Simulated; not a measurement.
# F2Ge2Hf2, r2SCAN: a self-consistent calculation at fixed positions

Program: an electronic-structure code (development build), plane waves with its own PAW datasets. The cell is a known structure type with other elements put in, at an estimated volume. It was generated, and needn't be a real material.

## Input

Lengths are in Å, energies in eV and positions fractional. Keys for the starting density, mixing and convergence are left out.

```yaml
crystal:
  lattice:
    - [3.39438, 0.0, 0.0]
    - [0.0, 3.39438, 0.0]
    - [0.0, 0.0, 7.543066]
  atoms:
    - { symbol: F, position: [0.0, 0.5, 0.618] }
    - { symbol: F, position: [0.5, 0.0, 0.382] }
    - { symbol: Ge, position: [0.0, 0.0, 0.0] }
    - { symbol: Ge, position: [0.5, 0.5, 0.0] }
    - { symbol: Hf, position: [0.0, 0.5, 0.267] }
    - { symbol: Hf, position: [0.5, 0.0, 0.733] }
kpoints:
  mp_grid: { grid: [5, 5, 3], shift: [0.5, 0.5, 0.5] }
magnetization:
  spin_polarized: false
scf:
  occupations: { method: fermi_dirac }
  lower_state_search: "off"
hamiltonian:
  pseudopotentials: { kind: paw }
  xc: r2scan
basis:
  ecutwfc: 500
```

## Result

- Free energy: -41692.3772 eV per cell, -6948.7295 eV per atom (its zero depends on the PAW datasets)
- Energy extrapolated to zero smearing: -41692.3432 eV per cell
- Valence electrons: 94
- k-points at the start of the run: 12
- Spin: not polarised

Electrons near each atom are the smooth valence density's integral over a sphere (radii in Å: F 0.96, Ge 1.40, Hf 1.40). The spheres may overlap, only waves up to 11 Å⁻¹ are summed, and the values aren't ionic charges.

| Atom | Electrons |
|---|---|
| F 1 | 6.71 |
| F 2 | 6.71 |
| Ge 3 | 13.86 |
| Ge 4 | 13.86 |
| Hf 5 | 24.16 |
| Hf 6 | 24.16 |

Long-wave Fourier components of the smooth valence density, as its integral over the cell times exp(-iG·r), in electrons:

| h k l | d, Å | Re | Im |
|---|---|---|---|
| 0 0 1 | 7.543 | 11.3 | 0.00 |
| 0 0 2 | 3.772 | -16.0 | 0.00 |
| 0 1 1 | 3.095 | 0.00 | 27.9 |
| 0 1 -1 | 3.095 | 0.00 | -27.9 |
| 1 0 1 | 3.095 | 0.00 | -27.9 |
| 1 0 -1 | 3.095 | 0.00 | 27.9 |
| 0 1 2 | 2.523 | 0.00 | 3.48 |
| 0 1 -2 | 2.523 | 0.00 | -3.48 |
| 1 0 2 | 2.523 | 0.00 | -3.48 |
| 1 0 -2 | 2.523 | 0.00 | 3.48 |
| 0 0 3 | 2.514 | 32.5 | 0.00 |
| 1 1 0 | 2.400 | -21.9 | 0.00 |
| 1 -1 0 | 2.400 | -21.9 | 0.00 |
| 1 1 1 | 2.287 | 26.0 | 0.00 |

This state isn't known to be the ground state.
